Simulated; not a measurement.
# C2NH5, a composed functional: a self-consistent calculation at fixed positions

Program: an electronic-structure code (development build), plane waves with its own PAW datasets. The system is an isolated atom, molecule or cluster in a periodic box.

## Input

Lengths are in Å, energies in eV and positions fractional. Keys for the starting density, mixing and convergence are left out.

```yaml
crystal:
  lattice:
    - [12.097572, 0.0, 0.0]
    - [0.0, 12.567776, 0.0]
    - [0.0, 0.0, 13.099482]
  atoms:
    - { symbol: C, position: [0.46419672, 0.490112485, 0.529014422] }
    - { symbol: C, position: [0.532821771, 0.456646218, 0.445531809] }
    - { symbol: "N", position: [0.47131188, 0.585540511, 0.56378623] }
    - { symbol: H, position: [0.407187611, 0.436304351, 0.563481479] }
    - { symbol: H, position: [0.572889471, 0.391953304, 0.456349138] }
    - { symbol: H, position: [0.592812389, 0.520347106, 0.415759581] }
    - { symbol: H, position: [0.480853122, 0.449915053, 0.376043979] }
    - { symbol: H, position: [0.430959361, 0.608046696, 0.623956021] }
kpoints:
  mp_grid: { grid: [1, 1, 1], shift: [0.0, 0.0, 0.0] }
magnetization:
  spin_polarized: false
scf:
  occupations: { method: fermi_dirac }
  lower_state_search: "off"
hamiltonian:
  pseudopotentials: { kind: paw }
  xc: { exchange: r2scan, correlation: pbe }
basis:
  ecutwfc: 500
```

## Result

- Free energy: -968.2619 eV per cell, -121.0327 eV per atom (its zero depends on the PAW datasets)
- Energy extrapolated to zero smearing: -968.2619 eV per cell
- Valence electrons: 18
- k-points at the start of the run: 1
- Spin: not polarised

Electrons near each atom are the smooth valence density's integral over a sphere (radii in Å: C 1.06, N 1.02, H 0.66). The spheres may overlap, only waves up to 11 Å⁻¹ are summed, and the values aren't ionic charges.

| Atom | Electrons |
|---|---|
| C 1 | 4.91 |
| C 2 | 4.86 |
| N 3 | 5.45 |
| H 4 | 0.92 |
| H 5 | 1.07 |
| H 6 | 0.81 |
| H 7 | 0.85 |
| H 8 | 1.06 |

Long-wave Fourier components of the smooth valence density, as its integral over the cell times exp(-iG·r), in electrons:

| h k l | d, Å | Re | Im |
|---|---|---|---|
| 0 0 1 | 13.100 | -16.1 | 0.93 |
| 0 1 0 | 12.568 | -16.1 | 0.82 |
| 1 0 0 | 12.098 | -16.7 | -0.96 |
| 0 1 1 | 9.069 | 12.6 | -1.26 |
| 0 1 -1 | 9.069 | 16.2 | -0.02 |
| 1 0 1 | 8.887 | 16.4 | -0.05 |
| 1 0 -1 | 8.887 | 13.5 | 1.71 |
| 1 1 0 | 8.716 | 15.7 | -0.01 |
| 1 -1 0 | 8.716 | 14.2 | 1.65 |
| 1 1 1 | 7.256 | -13.6 | 0.68 |
| 1 1 -1 | 7.256 | -14.5 | -0.77 |
| 1 -1 1 | 7.256 | -15.7 | -0.93 |
| 1 -1 -1 | 7.256 | -9.71 | -1.85 |
| 0 0 2 | 6.550 | 11.3 | -1.70 |

This state isn't known to be the ground state.
